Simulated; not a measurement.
# PdGe2Cl6, PBE +U: a self-consistent calculation at fixed positions

Program: an electronic-structure code (development build), plane waves with its own PAW datasets. The cell is a known structure type with other elements put in, at an estimated volume. It was generated, and needn't be a real material.

## Input

Lengths are in Å, energies in eV and positions fractional. Keys for the starting density, mixing and convergence are left out.

```yaml
crystal:
  lattice:
    - [0.0, 4.69185459, 4.69185459]
    - [4.69185459, 0.0, 4.69185459]
    - [4.69185459, 4.69185459, 0.0]
  atoms:
    - { symbol: Pd, position: [0.0, 0.0, 0.0], spin: 0.66 }
    - { symbol: Ge, position: [0.25, 0.25, 0.25], spin: 0.66 }
    - { symbol: Ge, position: [0.75, 0.75, 0.75], spin: 0.66 }
    - { symbol: Cl, position: [0.765, 0.235, 0.235], spin: 0.66 }
    - { symbol: Cl, position: [0.235, 0.765, 0.235], spin: 0.66 }
    - { symbol: Cl, position: [0.235, 0.765, 0.765], spin: 0.66 }
    - { symbol: Cl, position: [0.765, 0.235, 0.765], spin: 0.66 }
    - { symbol: Cl, position: [0.235, 0.235, 0.765], spin: 0.66 }
    - { symbol: Cl, position: [0.765, 0.765, 0.235], spin: 0.66 }
kpoints:
  mp_grid: { grid: [4, 4, 4], shift: [0.0, 0.0, 0.0] }
magnetization:
  spin_polarized: true
scf:
  occupations: { method: fermi_dirac }
hamiltonian:
  pseudopotentials: { kind: paw }
  xc: pbe
  hubbard:
    projectors: all-electron-ortho-atomic
    sites:
      - { species: Pd, l: d, u_eff: 3.53 }
      - { species: Cl, l: p, u_eff: 0.0 }
    v: [{ species: [Pd, Cl], l: [d, p], v: 0.85, r_cut: 2.646 }]
basis:
  ecutwfc: 420
```

## Result

- Free energy: -22038.9125 eV per cell, -2448.7681 eV per atom (its zero depends on the PAW datasets)
- Valence electrons: 88
- Spin: collinear
- Total spin moment of the cell: about 0.5 μB

Electrons near each atom are the smooth valence density's integral over a sphere (radii in Å: Pd 1.40, Ge 1.40, Cl 1.28). The spheres may overlap, only waves up to 11 Å⁻¹ are summed, and the values aren't ionic charges. The spin moments are the program's own, from other spheres that don't overlap.

| Atom | Electrons | Spin moment, μB |
|---|---|---|
| Pd 1 | 18.19 | 0.32 |
| Ge 2 | 12.10 | -0.05 |
| Ge 3 | 12.10 | -0.05 |
| Cl 4 | 6.26 | 0.03 |
| Cl 5 | 6.26 | 0.03 |
| Cl 6 | 6.26 | 0.03 |
| Cl 7 | 6.26 | 0.03 |
| Cl 8 | 6.26 | 0.03 |
| Cl 9 | 6.26 | 0.03 |

Long-wave Fourier components of the smooth valence density, as its integral over the cell times exp(-iG·r), in electrons:

| h k l | d, Å | Re | Im |
|---|---|---|---|
| 0 0 1 | 5.418 | 18.6 | 0.00 |
| 0 1 0 | 5.418 | 18.6 | 0.00 |
| 1 0 0 | 5.418 | 18.6 | 0.00 |
| 1 1 1 | 5.418 | 18.6 | 0.00 |
| 0 1 1 | 4.692 | 2.52 | 0.00 |
| 1 0 1 | 4.692 | 2.52 | 0.00 |
| 1 1 0 | 4.692 | 2.52 | 0.00 |
| 0 1 -1 | 3.318 | 24.6 | 0.00 |
| 1 0 -1 | 3.318 | 24.6 | 0.00 |
| 1 1 2 | 3.318 | 24.6 | 0.00 |
| 1 2 1 | 3.318 | 24.6 | 0.00 |
| 1 -1 0 | 3.318 | 24.6 | 0.00 |
| 2 1 1 | 3.318 | 24.6 | 0.00 |
| 0 1 2 | 2.829 | 10.4 | 0.00 |

This state isn't known to be the ground state.
